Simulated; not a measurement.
# PtBr, Hartree-Fock: a self-consistent calculation at fixed positions

Program: an electronic-structure code (development build), plane waves with its own PAW datasets. The cell is a known structure type with other elements put in, then strained and with its atoms displaced. It was generated, and needn't be a real material.

## Input

Lengths are in Å, energies in eV and positions fractional. Keys for the starting density, mixing and convergence are left out.

```yaml
crystal:
  lattice:
    - [3.320909, 0.021195, 0.008323]
    - [0.021195, 3.159718, 0.071155]
    - [0.011395, 0.097412, 4.550949]
  atoms:
    - { symbol: Pt, position: [0.522362, 0.382753, 0.428876] }
    - { symbol: Br, position: [0.051768, 0.055978, 0.941192] }
kpoints:
  mp_grid: { grid: [4, 4, 3], shift: [0, 0, 0] }
magnetization:
  spin_polarized: false
scf:
  occupations: { method: fermi_dirac }
hamiltonian:
  pseudopotentials: { kind: paw }
  xc: hf
basis:
  ecutwfc: 420
```

## Result

The hybrid ran on the mesh above. Its free energy and density were then corrected to a 5×6×4 mesh, by adding the change that a PBE run showed between the two meshes.

- Free energy: -15131.8128 eV per cell, -7565.9064 eV per atom (its zero depends on the PAW datasets)
- Valence electrons: 25
- k-points at the start of the run: 26
- Spin: not polarised

Electrons near each atom are the smooth valence density's integral over a sphere (radii in Å: Pt 1.40, Br 1.40). The spheres may overlap, only waves up to 11 Å⁻¹ are summed, and the values aren't ionic charges.

| Atom | Electrons |
|---|---|
| Pt 1 | 16.53 |
| Br 2 | 6.04 |

Long-wave Fourier components of the smooth valence density, as its integral over the cell times exp(-iG·r), in electrons:

| h k l | d, Å | Re | Im |
|---|---|---|---|
| 0 0 1 | 4.548 | -8.40 | -4.42 |
| 1 0 0 | 3.321 | -8.55 | 0.58 |
| 0 1 0 | 3.157 | -5.46 | -8.68 |
| 1 0 1 | 2.688 | 11.5 | 3.04 |
| 1 0 -1 | 2.676 | 9.94 | -6.89 |
| 0 1 1 | 2.648 | 5.76 | 8.93 |
| 0 1 -1 | 2.542 | 10.2 | 1.37 |
| 1 1 0 | 2.303 | 7.76 | 3.68 |
| 0 0 2 | 2.274 | 6.10 | 7.24 |
| 1 -1 0 | 2.273 | 6.37 | -6.04 |
| 1 1 1 | 2.084 | -2.61 | -6.26 |
| 1 -1 -1 | 2.057 | -0.93 | 6.39 |
| 1 1 -1 | 2.026 | -6.28 | -1.65 |
| 1 -1 1 | 2.011 | -5.22 | 3.00 |

This state isn't known to be the ground state.
